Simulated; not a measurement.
# PrYbCu2Si2, PBEsol +U with spin-orbit coupling: a self-consistent calculation at fixed positions

Program: an electronic-structure code (development build), plane waves with its own PAW datasets. The cell is a crystal's, with a point defect. It was generated, and needn't be a real material.

## Input

Lengths are in Å, energies in eV and positions fractional. Keys for the starting density, mixing and convergence are left out.

```yaml
crystal:
  lattice:
    - [2.164995, 3.732958, 0.007377]
    - [-2.138644, 3.717744, -0.014084]
    - [0.037154, -0.006703, 7.410186]
  atoms:
    - { symbol: Pr, position: [0.016922, 0.980312, 0.01137] }
    - { symbol: Yb, position: [0.997024, 0.982239, 0.508367] }
    - { symbol: Cu, position: [0.35538, 0.308316, 0.269268] }
    - { symbol: Cu, position: [0.630099, 0.677345, 0.771299] }
    - { symbol: Si, position: [0.330149, 0.306364, 0.73474] }
    - { symbol: Si, position: [0.684375, 0.66758, 0.256876] }
kpoints:
  mp_grid: { grid: [5, 5, 3], shift: [0.0, 0.5, 0.0] }
magnetization:
  noncollinear: true
  spin_orbit: true
scf:
  occupations: { method: cold, width: 0.0132 }
hamiltonian:
  pseudopotentials: { kind: paw_fr }
  xc: pbesol
  hubbard:
    projectors: all-electron-ortho-atomic
    sites: [{ species: Yb, l: f, u_eff: 5.38 }]
basis:
  ecutwfc: 420
```

## Result

- Free energy: -34963.1514 eV per cell, -5827.1919 eV per atom (its zero depends on the PAW datasets)
- Energy extrapolated to zero smearing: -34963.1510 eV per cell
- Valence electrons: 83
- k-points at the start of the run: 38
- Spin: spinor wavefunctions, with every site's spin moment under 0.01 μB

Electrons near each atom are the smooth valence density's integral over a sphere (radii in Å: Pr 1.40, Yb 1.40, Cu 1.40, Si 1.40). The spheres may overlap, only waves up to 11 Å⁻¹ are summed, and the values aren't ionic charges.

| Atom | Electrons |
|---|---|
| Pr 1 | 10.40 |
| Yb 2 | 22.14 |
| Cu 3 | 18.60 |
| Cu 4 | 18.60 |
| Si 5 | 3.32 |
| Si 6 | 3.35 |

Eigenvalues of the Hubbard occupation matrices (spin and orbital together):

- Yb 2 4f: 0.98 0.98 0.98 0.98 0.99 0.99 0.99 0.99 1.00 1.00 1.00 1.00 1.00 1.00

Long-wave Fourier components of the smooth valence density, as its integral over the cell times exp(-iG·r), in electrons:

| h k l | d, Å | Re | Im |
|---|---|---|---|
| 0 0 1 | 7.410 | -11.4 | 0.34 |
| 1 0 0 | 3.738 | 3.47 | -1.31 |
| 1 1 0 | 3.725 | 9.48 | 1.19 |
| 0 1 0 | 3.715 | 11.3 | 2.26 |
| 0 0 2 | 3.705 | -8.61 | 4.80 |
| 1 0 1 | 3.348 | -31.7 | 1.32 |
| 0 1 -1 | 3.334 | 13.9 | 3.04 |
| 1 1 -1 | 3.331 | -35.3 | -8.57 |
| 1 0 -1 | 3.327 | 9.09 | 2.70 |
| 1 1 1 | 3.326 | 14.1 | -2.86 |
| 0 1 1 | 3.308 | -36.3 | 1.91 |
| 1 0 2 | 2.642 | 37.1 | -6.03 |
| 0 1 -2 | 2.636 | 30.6 | 7.76 |
| 1 1 -2 | 2.629 | 30.7 | 8.14 |

A later search on this cell and these settings reached a state 63 meV per atom lower, so the state above isn't the ground state. An open f shell has many self-consistent states, and a run often ends in a higher one.
